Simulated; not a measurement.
# EuH3Pd, PBE: a self-consistent calculation at fixed positions

Program: an electronic-structure code (development build), plane waves with its own PAW datasets. The cell is a crystal's, with a point defect. It was generated, and needn't be a real material.

## Input

Lengths are in Å, energies in eV and positions fractional. Keys for the starting density, mixing and convergence are left out.

```yaml
crystal:
  lattice:
    - [3.856699, -0.076935, -0.059561]
    - [-0.076935, 3.921166, 0.076739]
    - [-0.059561, 0.076739, 3.810569]
  atoms:
    - { symbol: Eu, position: [0.938629, 0.013929, 0.980039] }
    - { symbol: H, position: [0.521106, 0.003557, 0.007712] }
    - { symbol: H, position: [0.009178, 0.508859, 0.020502] }
    - { symbol: H, position: [0.998937, 0.982964, 0.491508] }
    - { symbol: Pd, position: [0.505151, 0.530612, 0.526839] }
kpoints:
  mp_grid: { grid: [5, 5, 5], shift: [0.0, 0.0, 0.5] }
magnetization:
  spin_polarized: false
scf:
  occupations: { method: fermi_dirac }
  lower_state_search: "off"
hamiltonian:
  pseudopotentials: { kind: paw }
  xc: pbe
basis:
  ecutwfc: 420
```

## Result

- Free energy: -15778.5084 eV per cell, -3155.7017 eV per atom (its zero depends on the PAW datasets)
- Energy extrapolated to zero smearing: -15778.1351 eV per cell
- Valence electrons: 38
- k-points at the start of the run: 63
- Spin: not polarised

Electrons near each atom are the smooth valence density's integral over a sphere (radii in Å: Eu 1.40, H 0.66, Pd 1.40). The spheres may overlap, only waves up to 11 Å⁻¹ are summed, and the values aren't ionic charges.

| Atom | Electrons |
|---|---|
| Eu 1 | 15.15 |
| H 2 | 0.78 |
| H 3 | 0.68 |
| H 4 | 0.71 |
| Pd 5 | 16.98 |

Long-wave Fourier components of the smooth valence density, as its integral over the cell times exp(-iG·r), in electrons:

| h k l | d, Å | Re | Im |
|---|---|---|---|
| 0 1 0 | 3.917 | -1.01 | 1.75 |
| 1 0 0 | 3.853 | -2.08 | 4.90 |
| 0 0 1 | 3.807 | -1.15 | 3.54 |
| 1 -1 0 | 2.801 | 18.1 | 5.85 |
| 0 1 1 | 2.784 | 18.5 | -3.57 |
| 1 0 -1 | 2.750 | 18.5 | 3.88 |
| 1 1 0 | 2.695 | 17.9 | 0.42 |
| 0 1 -1 | 2.679 | 18.3 | -2.13 |
| 1 0 1 | 2.668 | 17.0 | 2.02 |
| 1 -1 -1 | 2.312 | -3.54 | -0.39 |
| 1 1 1 | 2.206 | -3.33 | 6.22 |
| 1 -1 1 | 2.205 | -4.59 | 4.09 |
| 1 1 -1 | 2.194 | -3.48 | 1.65 |
| 0 2 0 | 1.958 | 13.7 | -3.68 |

This state isn't known to be the ground state.
